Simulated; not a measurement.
# Cl4Se4Ca2, r2SCAN: a self-consistent calculation at fixed positions

Program: an electronic-structure code (development build), plane waves with its own PAW datasets. The cell is a known structure type with other elements put in, at an estimated volume. It was generated, and needn't be a real material.

## Input

Lengths are in Å, energies in eV and positions fractional. Keys for the starting density, mixing and convergence are left out.

```yaml
crystal:
  lattice:
    - [6.512981, 0.0, 0.0]
    - [-3.25206, 5.864462, 0.0]
    - [-2.711318, 1.83343, 6.68958]
  atoms:
    - { symbol: Cl, position: [0.5747, 0.3522, 0.2157] }
    - { symbol: Cl, position: [0.4253, 0.6478, 0.7843] }
    - { symbol: Se, position: [0.9165, 0.1049, 0.6679] }
    - { symbol: Se, position: [0.0835, 0.8951, 0.3321] }
    - { symbol: Cl, position: [0.1603, 0.5113, 0.2164] }
    - { symbol: Cl, position: [0.8397, 0.4887, 0.7836] }
    - { symbol: Se, position: [0.2673, 0.0465, 0.8542] }
    - { symbol: Se, position: [0.7327, 0.9535, 0.1458] }
    - { symbol: Ca, position: [0.129, 0.2601, 0.9997] }
    - { symbol: Ca, position: [0.871, 0.7399, 0.0003] }
kpoints:
  mp_grid: { grid: [3, 3, 3], shift: [0.0, 0.5, 0.0] }
magnetization:
  spin_polarized: false
scf:
  occupations: { method: fermi_dirac, width: 0.0667 }
  lower_state_search: "off"
hamiltonian:
  pseudopotentials: { kind: paw }
  xc: r2scan
basis:
  ecutwfc: 500
```

## Result

- Free energy: -29898.4216 eV per cell, -2989.8422 eV per atom (its zero depends on the PAW datasets)
- Energy extrapolated to zero smearing: -29898.3421 eV per cell
- Valence electrons: 112
- k-points at the start of the run: 14
- Spin: not polarised

Electrons near each atom are the smooth valence density's integral over a sphere (radii in Å: Cl 1.28, Se 1.40, Ca 1.40). The spheres may overlap, only waves up to 11 Å⁻¹ are summed, and the values aren't ionic charges.

| Atom | Electrons |
|---|---|
| Cl 1 | 6.21 |
| Cl 2 | 6.21 |
| Se 3 | 14.89 |
| Se 4 | 14.89 |
| Cl 5 | 6.21 |
| Cl 6 | 6.21 |
| Se 7 | 14.91 |
| Se 8 | 14.91 |
| Ca 9 | 8.81 |
| Ca 10 | 8.81 |

Long-wave Fourier components of the smooth valence density, as its integral over the cell times exp(-iG·r), in electrons:

| h k l | d, Å | Re | Im |
|---|---|---|---|
| 0 0 1 | 6.690 | 25.7 | 0.00 |
| 0 1 0 | 5.656 | 29.3 | 0.00 |
| 1 0 0 | 5.561 | 28.2 | 0.00 |
| 1 -1 -1 | 5.350 | 10.4 | 0.00 |
| 1 -1 0 | 5.117 | 21.4 | 0.00 |
| 0 1 1 | 5.023 | 13.4 | 0.00 |
| 1 0 -1 | 4.819 | -8.85 | 0.00 |
| 1 0 1 | 3.883 | 1.73 | 0.00 |
| 0 1 -1 | 3.847 | -11.2 | 0.00 |
| 1 -1 -2 | 3.618 | -34.4 | 0.00 |
| 1 -1 1 | 3.407 | 3.92 | 0.00 |
| 1 1 0 | 3.352 | 8.09 | 0.00 |
| 1 -2 -1 | 3.345 | 5.79 | 0.00 |
| 0 0 2 | 3.345 | -20.3 | 0.00 |

This state isn't known to be the ground state.
